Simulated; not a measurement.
# Pd3Sn, PBE: a self-consistent calculation at fixed positions

Program: an electronic-structure code (development build), plane waves with its own PAW datasets. The cell matches entry 1522849 of the Crystallography Open Database, at 1.037 times its volume per atom.

## Input

Lengths are in Å, energies in eV and positions fractional. Keys for the starting density, mixing and convergence are left out.

```yaml
crystal:
  lattice:
    - [4.119175, 0.0, 0.0]
    - [0.0, 4.119175, 0.0]
    - [0.0, 0.0, 3.764946]
  atoms:
    - { symbol: Pd, position: [0.0, 0.5, 0.5] }
    - { symbol: Pd, position: [0.5, 0.0, 0.5] }
    - { symbol: Sn, position: [0.0, 0.0, 0.0] }
    - { symbol: Pd, position: [0.5, 0.5, 0.0] }
kpoints:
  mp_grid: { grid: [5, 5, 5], shift: [0.0, 0.0, 0.5] }
magnetization:
  spin_polarized: false
scf:
  occupations: { method: fermi_dirac }
  lower_state_search: "off"
hamiltonian:
  pseudopotentials: { kind: paw }
  xc: pbe
basis:
  ecutwfc: 420
```

## Result

- Free energy: -26944.6766 eV per cell, -6736.1692 eV per atom (its zero depends on the PAW datasets)
- Energy extrapolated to zero smearing: -26944.6583 eV per cell
- Valence electrons: 68
- k-points at the start of the run: 18
- Spin: not polarised

Electrons near each atom are the smooth valence density's integral over a sphere (radii in Å: Pd 1.40, Sn 1.40). The spheres may overlap, only waves up to 11 Å⁻¹ are summed, and the values aren't ionic charges.

| Atom | Electrons |
|---|---|
| Pd 1 | 17.39 |
| Pd 2 | 17.39 |
| Sn 3 | 12.34 |
| Pd 4 | 17.36 |

Long-wave Fourier components of the smooth valence density, as the integral over the cell of the density times exp(-iG·r), in electrons:

| h k l | d, Å | Re | Im |
|---|---|---|---|
| 0 1 0 | 4.119 | -4.05 | 0.00 |
| 1 0 0 | 4.119 | -4.05 | 0.00 |
| 0 0 1 | 3.765 | -3.94 | 0.00 |
| 1 1 0 | 2.913 | -3.46 | 0.00 |
| 1 -1 0 | 2.913 | -3.46 | 0.00 |
| 0 1 1 | 2.779 | -3.34 | 0.00 |
| 0 1 -1 | 2.779 | -3.34 | 0.00 |
| 1 0 1 | 2.779 | -3.34 | 0.00 |
| 1 0 -1 | 2.779 | -3.34 | 0.00 |
| 1 1 1 | 2.304 | 33.1 | 0.00 |
| 1 1 -1 | 2.304 | 33.1 | 0.00 |
| 1 -1 1 | 2.304 | 33.1 | 0.00 |
| 1 -1 -1 | 2.304 | 33.1 | 0.00 |
| 0 2 0 | 2.060 | 28.6 | 0.00 |

This state isn't known to be the ground state.
